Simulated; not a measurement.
# Os8Pt4, PBE: a self-consistent calculation at fixed positions

Program: an electronic-structure code (development build), plane waves with its own PAW datasets. The cell is a known structure type with other elements put in, then strained and with its atoms displaced. It was generated, and needn't be a real material.

## Input

Lengths are in Å, energies in eV and positions fractional. Keys for the starting density, mixing and convergence are left out.

```yaml
crystal:
  lattice:
    - [2.559764, 4.184506, -0.024513]
    - [2.579819, -4.19674, 0.012197]
    - [0.018607, 0.033831, -7.987648]
  atoms:
    - { symbol: Os, position: [0.035381, 0.018221, 0.018003] }
    - { symbol: Os, position: [0.004405, 0.993106, 0.497661] }
    - { symbol: Pt, position: [0.342738, 0.684491, 0.954832] }
    - { symbol: Pt, position: [0.698626, 0.338069, 0.444742] }
    - { symbol: Pt, position: [0.636175, 0.315458, 0.061507] }
    - { symbol: Pt, position: [0.328896, 0.689363, 0.565745] }
    - { symbol: Os, position: [0.310873, 0.161104, 0.752741] }
    - { symbol: Os, position: [0.65394, 0.836656, 0.250209] }
    - { symbol: Os, position: [0.178041, 0.329288, 0.244733] }
    - { symbol: Os, position: [0.832995, 0.677046, 0.763183] }
    - { symbol: Os, position: [0.801177, 0.184346, 0.732761] }
    - { symbol: Os, position: [0.180439, 0.827134, 0.241169] }
kpoints:
  mp_grid: { grid: [4, 4, 3], shift: [0.0, 0.5, 0.0] }
magnetization:
  spin_polarized: false
scf:
  occupations: { method: fermi_dirac, width: 0.0327 }
  lower_state_search: "off"
hamiltonian:
  pseudopotentials: { kind: paw }
  xc: pbe
basis:
  ecutwfc: 420
```

## Result

- Free energy: -141156.6445 eV per cell, -11763.0537 eV per atom (its zero depends on the PAW datasets)
- Energy extrapolated to zero smearing: -141156.6177 eV per cell
- Valence electrons: 200
- k-points at the start of the run: 24
- Spin: not polarised

Electrons near each atom are the smooth valence density's integral over a sphere (radii in Å: Os 1.40, Pt 1.40). The spheres may overlap, only waves up to 11 Å⁻¹ are summed, and the values aren't ionic charges.

| Atom | Electrons |
|---|---|
| Os 1 | 15.79 |
| Os 2 | 15.47 |
| Pt 3 | 17.11 |
| Pt 4 | 17.07 |
| Pt 5 | 17.11 |
| Pt 6 | 17.03 |
| Os 7 | 15.54 |
| Os 8 | 15.54 |
| Os 9 | 15.67 |
| Os 10 | 15.41 |
| Os 11 | 15.52 |
| Os 12 | 15.85 |

Long-wave Fourier components of the smooth valence density, as its integral over the cell times exp(-iG·r), in electrons:

| h k l | d, Å | Re | Im |
|---|---|---|---|
| 0 0 1 | 7.987 | 1.56 | -2.57 |
| 0 1 0 | 4.391 | 12.3 | 0.16 |
| 1 0 0 | 4.372 | 4.65 | -4.28 |
| 1 -1 0 | 4.191 | 1.83 | -3.46 |
| 0 0 2 | 3.994 | -5.34 | -7.85 |
| 1 0 1 | 3.849 | -10.6 | -5.66 |
| 0 1 -1 | 3.848 | -2.36 | 0.73 |
| 0 1 1 | 3.847 | 2.80 | -0.74 |
| 1 0 -1 | 3.821 | 0.28 | -6.40 |
| 1 -1 1 | 3.724 | 10.6 | -4.04 |
| 1 -1 -1 | 3.698 | -1.28 | -0.86 |
| 1 0 2 | 2.961 | -9.08 | -0.52 |
| 0 1 -2 | 2.955 | -3.26 | 3.54 |
| 0 1 2 | 2.954 | -6.70 | -2.79 |

This state isn't known to be the ground state.
